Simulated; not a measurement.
# Ag2Cd2, PBE: a self-consistent calculation at fixed positions

Program: an electronic-structure code (development build), plane waves with its own PAW datasets. The cell is strained, with displaced atoms. It was generated, and needn't be a real material.

## Input

Lengths are in Å, energies in eV and positions fractional. Keys for the starting density, mixing and convergence are left out.

```yaml
crystal:
  lattice:
    - [3.383544, -0.005436, -3.27638]
    - [0.017581, 3.425812, 0.023016]
    - [3.442327, 0.040597, 3.335163]
  atoms:
    - { symbol: Ag, position: [0.999969, 0.076283, 0.040508] }
    - { symbol: Ag, position: [0.542253, 0.946846, 0.490174] }
    - { symbol: Cd, position: [0.923281, 0.526263, 0.523371] }
    - { symbol: Cd, position: [0.537321, 0.53196, 0.989902] }
kpoints:
  mp_grid: { grid: [4, 5, 4], shift: [0.5, 0.5, 0.5] }
magnetization:
  spin_polarized: false
scf:
  occupations: { method: fermi_dirac }
  lower_state_search: "off"
hamiltonian:
  pseudopotentials: { kind: paw }
  xc: pbe
basis:
  ecutwfc: 420
```

## Result

- Free energy: -31688.8528 eV per cell, -7922.2132 eV per atom (its zero depends on the PAW datasets)
- Energy extrapolated to zero smearing: -31688.8289 eV per cell
- Valence electrons: 78
- k-points at the start of the run: 40
- Spin: not polarised

Electrons near each atom are the smooth valence density's integral over a sphere (radii in Å: Ag 1.40, Cd 1.40). The spheres may overlap, only waves up to 11 Å⁻¹ are summed, and the values aren't ionic charges.

| Atom | Electrons |
|---|---|
| Ag 1 | 18.07 |
| Ag 2 | 18.26 |
| Cd 3 | 18.98 |
| Cd 4 | 18.81 |

Long-wave Fourier components of the smooth valence density, as its integral over the cell times exp(-iG·r), in electrons:

| h k l | d, Å | Re | Im |
|---|---|---|---|
| 0 0 1 | 4.790 | -0.33 | -1.48 |
| 1 0 0 | 4.707 | -0.89 | 15.8 |
| 0 1 0 | 3.425 | -3.46 | 3.48 |
| 1 0 1 | 3.412 | -1.33 | -8.59 |
| 1 0 -1 | 3.305 | 0.59 | -5.16 |
| 0 1 1 | 2.809 | -2.67 | -14.9 |
| 1 -1 0 | 2.773 | 3.33 | 4.14 |
| 1 1 0 | 2.766 | -1.85 | -15.6 |
| 0 1 -1 | 2.764 | 0.58 | -2.76 |
| 1 1 1 | 2.430 | 40.0 | -7.87 |
| 1 -1 1 | 2.405 | 40.1 | 2.72 |
| 0 0 2 | 2.395 | 41.1 | -5.59 |
| 1 -1 -1 | 2.395 | 34.8 | 7.46 |
| 1 1 -1 | 2.363 | 39.7 | -2.54 |

This state isn't known to be the ground state.
